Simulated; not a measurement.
# Zn, r2SCAN: a self-consistent calculation at fixed positions

Program: an electronic-structure code (development build), plane waves with its own PAW datasets. The cell is a known structure type with other elements put in, then strained and with its atoms displaced. It was generated, and needn't be a real material.

## Input

Lengths are in Å, energies in eV and positions fractional. Keys for the starting density, mixing and convergence are left out.

```yaml
crystal:
  lattice:
    - [0.00691, 1.791495, 1.756209]
    - [1.768629, 0.0095, 1.75362]
    - [1.790074, 1.81035, -0.011945]
  atoms:
    - { symbol: Zn, position: [0.01799, 0.053279, 0.938596] }
kpoints:
  mp_grid: { grid: [9, 9, 8], shift: [0.5, 0.5, 0.0] }
magnetization:
  spin_polarized: false
scf:
  occupations: { method: fermi_dirac }
  lower_state_search: "off"
hamiltonian:
  pseudopotentials: { kind: paw }
  xc: r2scan
basis:
  ecutwfc: 500
```

## Result

- Free energy: -3325.3492 eV per cell, -3325.3492 eV per atom (its zero depends on the PAW datasets)
- Energy extrapolated to zero smearing: -3325.3452 eV per cell
- Valence electrons: 12
- k-points at the start of the run: 325
- Spin: not polarised

Electrons near each atom are the smooth valence density's integral over a sphere (radii in Å: Zn 1.40). The spheres may overlap, only waves up to 11 Å⁻¹ are summed, and the values aren't ionic charges.

| Atom | Electrons |
|---|---|
| Zn 1 | 11.99 |

Long-wave Fourier components of the smooth valence density, as its integral over the cell times exp(-iG·r), in electrons:

| h k l | d, Å | Re | Im |
|---|---|---|---|
| 0 0 1 | 2.072 | 6.05 | 2.46 |
| 1 1 1 | 2.054 | 6.47 | -0.40 |
| 1 0 0 | 2.044 | 6.41 | -0.73 |
| 0 1 0 | 2.040 | 6.08 | -2.11 |
| 1 0 1 | 1.796 | 5.55 | 1.55 |
| 0 1 1 | 1.776 | 5.69 | 0.29 |
| 1 1 0 | 1.761 | 5.10 | -2.45 |
| 1 1 2 | 1.273 | 3.75 | 1.26 |
| 0 1 -1 | 1.261 | 2.93 | -2.58 |
| 1 0 -1 | 1.255 | 3.41 | -1.86 |
| 2 1 1 | 1.254 | 3.82 | -0.68 |
| 1 -1 0 | 1.253 | 3.78 | 0.85 |
| 1 2 1 | 1.245 | 3.54 | -1.48 |
| 1 0 2 | 1.087 | 2.45 | 1.89 |

This state isn't known to be the ground state.
